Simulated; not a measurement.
# Be2YSb2, r2SCAN: a self-consistent calculation at fixed positions

Program: an electronic-structure code (development build), plane waves with its own PAW datasets. The cell is a crystal's, with a point defect. It was generated, and needn't be a real material.

## Input

Lengths are in Å, energies in eV and positions fractional. Keys for the starting density, mixing and convergence are left out.

```yaml
crystal:
  lattice:
    - [4.695383, -0.077118, -0.036544]
    - [-2.414478, 3.843603, 0.156561]
    - [-0.059285, 0.259052, 7.467391]
  atoms:
    - { symbol: Be, position: [0.36258, 0.670269, 0.998053] }
    - { symbol: Be, position: [0.705149, 0.351189, 0.478431] }
    - { symbol: "Y", position: [0.01429, 0.020415, 0.65073] }
    - { symbol: Sb, position: [0.330759, 0.697205, 0.349166] }
    - { symbol: Sb, position: [0.658147, 0.340305, 0.894479] }
kpoints:
  mp_grid: { grid: [5, 5, 3], shift: [0.5, 0.0, 0.0] }
magnetization:
  spin_polarized: false
scf:
  occupations: { method: fermi_dirac }
  lower_state_search: "off"
hamiltonian:
  pseudopotentials: { kind: paw }
  xc: r2scan
basis:
  ecutwfc: 500
```

## Result

- Free energy: -17044.9575 eV per cell, -3408.9915 eV per atom (its zero depends on the PAW datasets)
- Energy extrapolated to zero smearing: -17044.9152 eV per cell
- Valence electrons: 45
- k-points at the start of the run: 38
- Spin: not polarised

Electrons near each atom are the smooth valence density's integral over a sphere (radii in Å: Be 1.31, Y 1.40, Sb 1.40). The spheres may overlap, only waves up to 11 Å⁻¹ are summed, and the values aren't ionic charges.

| Atom | Electrons |
|---|---|
| Be 1 | 1.36 |
| Be 2 | 1.53 |
| Y 3 | 8.78 |
| Sb 4 | 13.07 |
| Sb 5 | 13.16 |

Long-wave Fourier components of the smooth valence density, as its integral over the cell times exp(-iG·r), in electrons:

| h k l | d, Å | Re | Im |
|---|---|---|---|
| 0 0 1 | 7.452 | -2.74 | 4.74 |
| 1 -1 0 | 4.053 | -5.84 | -1.54 |
| 1 0 0 | 3.934 | -5.23 | -0.74 |
| 0 1 0 | 3.796 | -3.52 | 0.23 |
| 0 0 2 | 3.726 | -1.20 | 14.1 |
| 1 -1 -1 | 3.637 | -14.5 | -18.7 |
| 1 0 1 | 3.515 | -17.0 | 16.3 |
| 1 -1 1 | 3.488 | 8.69 | -2.65 |
| 0 1 1 | 3.484 | 7.69 | -6.27 |
| 1 0 -1 | 3.444 | 6.45 | 5.32 |
| 0 1 -1 | 3.290 | -18.2 | -14.1 |
| 1 -1 -2 | 2.813 | -2.70 | 9.45 |
| 0 1 2 | 2.758 | -3.21 | -15.3 |
| 1 0 2 | 2.740 | -1.91 | -8.34 |

This state isn't known to be the ground state.
